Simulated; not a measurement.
# Th2Mg4, r2SCAN: a self-consistent calculation at fixed positions

Program: an electronic-structure code (development build), plane waves with its own PAW datasets. The cell is strained, with displaced atoms. It was generated, and needn't be a real material.

## Input

Lengths are in Å, energies in eV and positions fractional. Keys for the starting density, mixing and convergence are left out.

```yaml
crystal:
  lattice:
    - [0.07874, 4.356932, 4.364003]
    - [4.122621, 0.186362, 4.256381]
    - [4.264583, 4.391272, 0.0444]
  atoms:
    - { symbol: Th, position: [0.995965, 0.969314, 0.010425] }
    - { symbol: Th, position: [0.215048, 0.242724, 0.262023] }
    - { symbol: Mg, position: [0.598838, 0.631299, 0.659953] }
    - { symbol: Mg, position: [0.108112, 0.626758, 0.632107] }
    - { symbol: Mg, position: [0.657664, 0.620543, 0.1381] }
    - { symbol: Mg, position: [0.641229, 0.115822, 0.626807] }
kpoints:
  mp_grid: { grid: [4, 4, 4], shift: [0.0, 0.5, 0.5] }
magnetization:
  spin_polarized: false
scf:
  occupations: { method: fermi_dirac }
  lower_state_search: "off"
hamiltonian:
  pseudopotentials: { kind: paw }
  xc: r2scan
basis:
  ecutwfc: 500
```

## Result

- Free energy: -34194.3662 eV per cell, -5699.0610 eV per atom (its zero depends on the PAW datasets)
- Energy extrapolated to zero smearing: -34194.2770 eV per cell
- Valence electrons: 64
- k-points at the start of the run: 32
- Spin: not polarised

Electrons near each atom are the smooth valence density's integral over a sphere (radii in Å: Th 1.40, Mg 1.40). The spheres may overlap, only waves up to 11 Å⁻¹ are summed, and the values aren't ionic charges.

| Atom | Electrons |
|---|---|
| Th 1 | 8.50 |
| Th 2 | 8.49 |
| Mg 3 | 9.01 |
| Mg 4 | 9.02 |
| Mg 5 | 9.05 |
| Mg 6 | 9.02 |

Long-wave Fourier components of the smooth valence density, as its integral over the cell times exp(-iG·r), in electrons:

| h k l | d, Å | Re | Im |
|---|---|---|---|
| 1 1 1 | 5.012 | -6.87 | -2.20 |
| 0 0 1 | 4.947 | -3.81 | 5.06 |
| 1 0 0 | 4.888 | -1.17 | 6.23 |
| 0 1 0 | 4.728 | -4.02 | 6.61 |
| 1 1 0 | 4.285 | -0.76 | -0.16 |
| 1 0 1 | 4.274 | 0.52 | -1.52 |
| 0 1 1 | 4.150 | -2.54 | 1.29 |
| 2 1 1 | 3.083 | 6.59 | -3.75 |
| 1 1 2 | 3.059 | 8.33 | 4.97 |
| 1 0 -1 | 3.006 | 6.75 | 3.25 |
| 0 1 -1 | 2.973 | 6.95 | 1.59 |
| 1 2 1 | 2.957 | 6.62 | 1.62 |
| 1 -1 0 | 2.902 | 6.48 | 0.12 |
| 2 1 2 | 2.632 | 10.5 | -12.9 |

This state isn't known to be the ground state.
